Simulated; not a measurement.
# NiS4Cu2Ge, a composed functional: a self-consistent calculation at fixed positions

Program: an electronic-structure code (development build), plane waves with its own PAW datasets. The cell is a known structure type with other elements put in, at an estimated volume. It was generated, and needn't be a real material.

## Input

Lengths are in Å, energies in eV and positions fractional. Keys for the starting density, mixing and convergence are left out.

```yaml
crystal:
  lattice:
    - [0.0, 5.26468567, 0.0]
    - [5.26468567, 0.0, 0.0]
    - [2.63234234, 2.63234234, -5.20478789]
  atoms:
    - { symbol: Ni, position: [0.0, 0.0, 0.0] }
    - { symbol: S, position: [0.387, 0.387, 0.736] }
    - { symbol: S, position: [0.613, 0.123, 0.264] }
    - { symbol: S, position: [0.877, 0.877, 0.736] }
    - { symbol: S, position: [0.123, 0.613, 0.264] }
    - { symbol: Cu, position: [0.75, 0.25, 0.5] }
    - { symbol: Cu, position: [0.25, 0.75, 0.5] }
    - { symbol: Ge, position: [0.5, 0.5, 0.0] }
kpoints:
  mp_grid: { grid: [2, 2, 2], shift: [0, 0, 0] }
magnetization:
  spin_polarized: false
scf:
  occupations: { method: fermi_dirac }
hamiltonian:
  pseudopotentials: { kind: paw }
  xc:
    exchange: pbe
    correlation: pbe
    exx: { coeff: 0.438, omega: 0.181 }
basis:
  ecutwfc: 420
```

## Result

The hybrid ran on the mesh above. Its free energy and density were then corrected to a 4×4×4 mesh, by adding the change that a PBE run showed between the two meshes.

- Free energy: -26995.0264 eV per cell, -3374.3783 eV per atom (its zero depends on the PAW datasets)
- Valence electrons: 94
- k-points at the start of the run: 4
- Spin: not polarised

Electrons near each atom are the smooth valence density's integral over a sphere (radii in Å: Ni 1.38, S 1.32, Cu 1.40, Ge 1.40). The spheres may overlap, only waves up to 11 Å⁻¹ are summed, and the values aren't ionic charges.

| Atom | Electrons |
|---|---|
| Ni 1 | 17.49 |
| S 2 | 5.53 |
| S 3 | 5.53 |
| S 4 | 5.53 |
| S 5 | 5.53 |
| Cu 6 | 19.16 |
| Cu 7 | 19.16 |
| Ge 8 | 13.20 |

Long-wave Fourier components of the smooth valence density, as the integral over the cell of the density times exp(-iG·r), in electrons:

| h k l | d, Å | Re | Im |
|---|---|---|---|
| 0 0 1 | 5.205 | -8.00 | 0.00 |
| 0 1 0 | 4.698 | 3.81 | 0.00 |
| 0 1 1 | 4.698 | 3.81 | 0.00 |
| 1 0 0 | 4.698 | 3.81 | 0.00 |
| 1 0 1 | 4.698 | 3.81 | 0.00 |
| 1 1 1 | 3.723 | -6.57 | 0.00 |
| 1 -1 0 | 3.723 | -6.57 | 0.00 |
| 1 1 0 | 3.028 | 52.6 | 10.7 |
| 1 1 2 | 3.028 | 52.6 | -10.7 |
| 1 -1 1 | 3.028 | 52.6 | 10.7 |
| 1 -1 -1 | 3.028 | 52.6 | -10.7 |
| 0 1 2 | 2.897 | 4.25 | 0.00 |
| 1 0 2 | 2.897 | 4.25 | 0.00 |
| 0 1 -1 | 2.897 | 4.25 | 0.00 |

This state isn't known to be the ground state. Spin polarisation was switched off, and a magnetic state may lie much lower.
